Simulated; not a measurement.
# Co2RbO6Na7, PBE: a self-consistent calculation at fixed positions

Program: an electronic-structure code (development build), plane waves with its own PAW datasets. The cell is disordered. It was generated, and needn't be a real material.

## Input

Lengths are in Å, energies in eV and positions fractional. Keys for the starting density, mixing and convergence are left out.

```yaml
crystal:
  lattice:
    - [5.370066, -0.658827, -0.700162]
    - [-0.254138, 6.098974, 0.081577]
    - [0.579989, 0.062511, 7.808146]
  atoms:
    - { symbol: Co, position: [0.873095, 0.921503, 0.012498] }
    - { symbol: Co, position: [0.497903, 0.779283, 0.764368] }
    - { symbol: Rb, position: [0.717509, 0.568005, 0.480123] }
    - { symbol: O, position: [0.926333, 0.889082, 0.287064] }
    - { symbol: O, position: [0.23683, 0.389896, 0.047473] }
    - { symbol: O, position: [0.093167, 0.569345, 0.929499] }
    - { symbol: O, position: [0.696627, 0.615404, 0.938949] }
    - { symbol: Na, position: [0.410257, 0.159355, 0.231951] }
    - { symbol: Na, position: [0.779353, 0.285303, 0.852989] }
    - { symbol: Na, position: [0.929165, 0.258889, 0.224349] }
    - { symbol: Na, position: [0.452045, 0.720537, 0.136692] }
    - { symbol: Na, position: [0.205761, 0.41323, 0.652654] }
    - { symbol: O, position: [0.934312, 0.961177, 0.758254] }
    - { symbol: O, position: [0.199635, 0.117697, 0.834633] }
    - { symbol: Na, position: [0.702376, 0.065162, 0.531071] }
    - { symbol: Na, position: [0.183313, 0.950123, 0.533899] }
kpoints:
  mp_grid: { grid: [4, 3, 3], shift: [0.5, 0.0, 0.0] }
magnetization:
  spin_polarized: false
scf:
  occupations: { method: gaussian, width: 0.0426 }
  lower_state_search: "off"
hamiltonian:
  pseudopotentials: { kind: paw }
  xc: pbe
basis:
  ecutwfc: 420
```

## Result

- Free energy: -27314.2352 eV per cell, -1707.1397 eV per atom (its zero depends on the PAW datasets)
- Energy extrapolated to zero smearing: -27314.2291 eV per cell
- Valence electrons: 142
- k-points at the start of the run: 18
- Spin: not polarised

Electrons near each atom are the smooth valence density's integral over a sphere (radii in Å: Co 1.39, Rb 1.40, O 0.95, Na 1.40). The spheres may overlap, only waves up to 11 Å⁻¹ are summed, and the values aren't ionic charges.

| Atom | Electrons |
|---|---|
| Co 1 | 16.41 |
| Co 2 | 16.24 |
| Rb 3 | 7.55 |
| O 4 | 5.51 |
| O 5 | 5.46 |
| O 6 | 5.38 |
| O 7 | 5.48 |
| Na 8 | 8.34 |
| Na 9 | 8.47 |
| Na 10 | 8.50 |
| Na 11 | 8.45 |
| Na 12 | 8.44 |
| O 13 | 5.52 |
| O 14 | 5.40 |
| Na 15 | 8.53 |
| Na 16 | 8.50 |

Long-wave Fourier components of the smooth valence density, as its integral over the cell times exp(-iG·r), in electrons:

| h k l | d, Å | Re | Im |
|---|---|---|---|
| 0 0 1 | 7.817 | 19.5 | 15.9 |
| 0 1 0 | 6.023 | 19.4 | 9.80 |
| 1 0 0 | 5.374 | 6.33 | 10.7 |
| 0 1 1 | 4.792 | -14.6 | 4.62 |
| 0 1 -1 | 4.750 | 6.86 | 8.49 |
| 1 0 -1 | 4.544 | 5.54 | 10.2 |
| 1 -1 0 | 4.379 | 17.8 | 25.4 |
| 1 0 1 | 4.322 | 8.91 | 0.95 |
| 0 0 2 | 3.909 | -1.81 | -3.32 |
| 1 -1 -1 | 3.906 | 23.3 | 16.2 |
| 1 -1 1 | 3.741 | -1.64 | 10.7 |
| 1 1 0 | 3.721 | 2.65 | -5.07 |
| 1 1 -1 | 3.401 | -10.2 | 4.85 |
| 1 1 1 | 3.319 | 9.01 | 5.13 |

This state isn't known to be the ground state.
